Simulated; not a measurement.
# Mo, PBE: a self-consistent calculation at fixed positions

Program: an electronic-structure code (development build), plane waves with its own PAW datasets. The cell matches entry 4001308 of the Crystallography Open Database, at 0.973 times its volume per atom.

## Input

Lengths are in Å, energies in eV and positions fractional. Keys for the starting density, mixing and convergence are left out.

```yaml
crystal:
  lattice:
    - [-1.559201, 1.559201, 1.559201]
    - [1.559201, -1.559201, 1.559201]
    - [1.559201, 1.559201, -1.559201]
  atoms:
    - { symbol: Mo, position: [0.0, 0.0, 0.0] }
kpoints:
  mp_grid: { grid: [8, 8, 8], shift: [0.5, 0.5, 0.5] }
magnetization:
  spin_polarized: false
scf:
  occupations: { method: fermi_dirac }
  lower_state_search: "off"
hamiltonian:
  pseudopotentials: { kind: paw }
  xc: pbe
basis:
  ecutwfc: 420
```

## Result

- Free energy: -4956.0082 eV per cell, -4956.0082 eV per atom (its zero depends on the PAW datasets)
- Energy extrapolated to zero smearing: -4955.9937 eV per cell
- Valence electrons: 14
- k-points at the start of the run: 26
- Spin: not polarised

Electrons near each atom are the smooth valence density's integral over a sphere (radii in Å: Mo 1.40). The spheres may overlap, only waves up to 11 Å⁻¹ are summed, and the values aren't ionic charges.

| Atom | Electrons |
|---|---|
| Mo 1 | 12.96 |

Long-wave Fourier components of the smooth valence density, as its integral over the cell times exp(-iG·r), in electrons:

| h k l | d, Å | Re | Im |
|---|---|---|---|
| 1 0 0 | 2.205 | 5.11 | 0.00 |
| 0 0 1 | 2.205 | 5.11 | 0.00 |
| 0 1 0 | 2.205 | 5.11 | 0.00 |
| 0 1 -1 | 2.205 | 5.11 | 0.00 |
| 1 0 -1 | 2.205 | 5.11 | 0.00 |
| 1 -1 0 | 2.205 | 5.11 | 0.00 |
| 1 1 -1 | 1.559 | 2.43 | 0.00 |
| 1 -1 1 | 1.559 | 2.43 | 0.00 |
| 1 -1 -1 | 1.559 | 2.43 | 0.00 |
| 0 1 1 | 1.273 | 1.23 | 0.00 |
| 0 1 -2 | 1.273 | 1.23 | 0.00 |
| 0 2 -1 | 1.273 | 1.23 | 0.00 |
| 1 0 1 | 1.273 | 1.23 | 0.00 |
| 1 0 -2 | 1.273 | 1.23 | 0.00 |

This state isn't known to be the ground state.
